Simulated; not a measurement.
# BaMn2O3, r2SCAN +U with spin-orbit coupling: a self-consistent calculation at fixed positions

Program: an electronic-structure code (development build), plane waves with its own PAW datasets. The cell is strained, with displaced atoms. It was generated, and needn't be a real material.

## Input

Lengths are in Å, energies in eV and positions fractional. Keys for the starting density, mixing and convergence are left out.

```yaml
crystal:
  lattice:
    - [-0.063833, 0.005175, 3.499233]
    - [0.044809, -4.4367, -0.006388]
    - [5.552612, 2.159728, -1.844966]
  atoms:
    - { symbol: Ba, position: [0.52026, 0.011502, 0.998372] }
    - { symbol: Mn, position: [0.175471, 0.714714, 0.393287], spin: 4.5, spin_axis: [0.89027, 0.34628, -0.29581] }
    - { symbol: Mn, position: [0.797001, 0.313741, 0.615029], spin: -4.5, spin_axis: [0.89027, 0.34628, -0.29581] }
    - { symbol: O, position: [0.232269, 0.184047, 0.385958] }
    - { symbol: O, position: [0.788276, 0.798685, 0.602533] }
    - { symbol: O, position: [0.04272, 0.491041, 0.028125] }
kpoints:
  mp_grid: { grid: [5, 4, 3], shift: [0.5, 0.0, 0.5] }
magnetization:
  noncollinear: true
  spin_orbit: true
scf:
  occupations: { method: methfessel_paxton, width: 0.0249 }
hamiltonian:
  pseudopotentials: { kind: paw_fr }
  xc: r2scan
  hubbard:
    projectors: all-electron-ortho-atomic
    sites: [{ species: Mn, l: d, u_eff: 5.54 }]
basis:
  ecutwfc: 500
```

## Result

- Free energy: -15465.7312 eV per cell, -2577.6219 eV per atom (its zero depends on the PAW datasets)
- Energy extrapolated to zero smearing: -15465.7312 eV per cell
- Valence electrons: 58
- k-points at the start of the run: 60
- Spin: spinor wavefunctions
- Total spin moment of the cell: about (0.0, 0.0, 0.0) μB

Electrons near each atom are the smooth valence density's integral over a sphere (radii in Å: Ba 1.40, Mn 1.40, O 0.95). The spheres may overlap, only waves up to 11 Å⁻¹ are summed, and the values aren't ionic charges. The spin moments are the program's own, under a smooth weight round each atom that overlaps its neighbours', so an atom can show some of a neighbour's spin and they needn't add up to the total.

| Atom | Electrons | Spin moment (x, y, z), μB |
|---|---|---|
| Ba 1 | 7.42 | 0.00, 0.00, 0.00 |
| Mn 2 | 14.31 | 3.83, 1.49, -1.27 |
| Mn 3 | 14.12 | -3.84, -1.49, 1.28 |
| O 4 | 5.74 | -0.06, -0.02, 0.02 |
| O 5 | 5.74 | 0.10, 0.04, -0.03 |
| O 6 | 5.67 | 0.09, 0.03, -0.03 |

Eigenvalues of the Hubbard occupation matrices (spin and orbital together):

- Mn 2 3d: 0.03 0.03 0.05 0.06 0.08 0.99 0.99 0.99 1.00 1.00
- Mn 3 3d: 0.02 0.03 0.04 0.05 0.08 0.99 0.99 1.00 1.00 1.00

Long-wave Fourier components of the smooth valence density, as its integral over the cell times exp(-iG·r), in electrons:

| h k l | d, Å | Re | Im |
|---|---|---|---|
| 0 0 1 | 5.540 | -16.2 | -0.76 |
| 0 1 0 | 4.147 | -3.46 | 0.18 |
| 0 1 -1 | 4.090 | -5.44 | -1.07 |
| 1 0 -1 | 3.370 | 12.3 | 0.42 |
| 1 0 0 | 3.301 | 10.5 | -0.21 |
| 0 1 1 | 2.867 | 7.88 | -2.29 |
| 0 1 -2 | 2.811 | 9.07 | -2.56 |
| 0 0 2 | 2.770 | 12.4 | -1.48 |
| 1 -1 0 | 2.750 | -17.8 | -2.89 |
| 1 1 -1 | 2.743 | -18.2 | -0.11 |
| 1 0 -2 | 2.586 | -21.7 | -0.48 |
| 1 -1 -1 | 2.504 | 3.30 | 4.55 |
| 1 0 1 | 2.495 | -20.9 | -2.20 |
| 1 1 -2 | 2.474 | 2.58 | 1.07 |

This state isn't known to be the ground state.
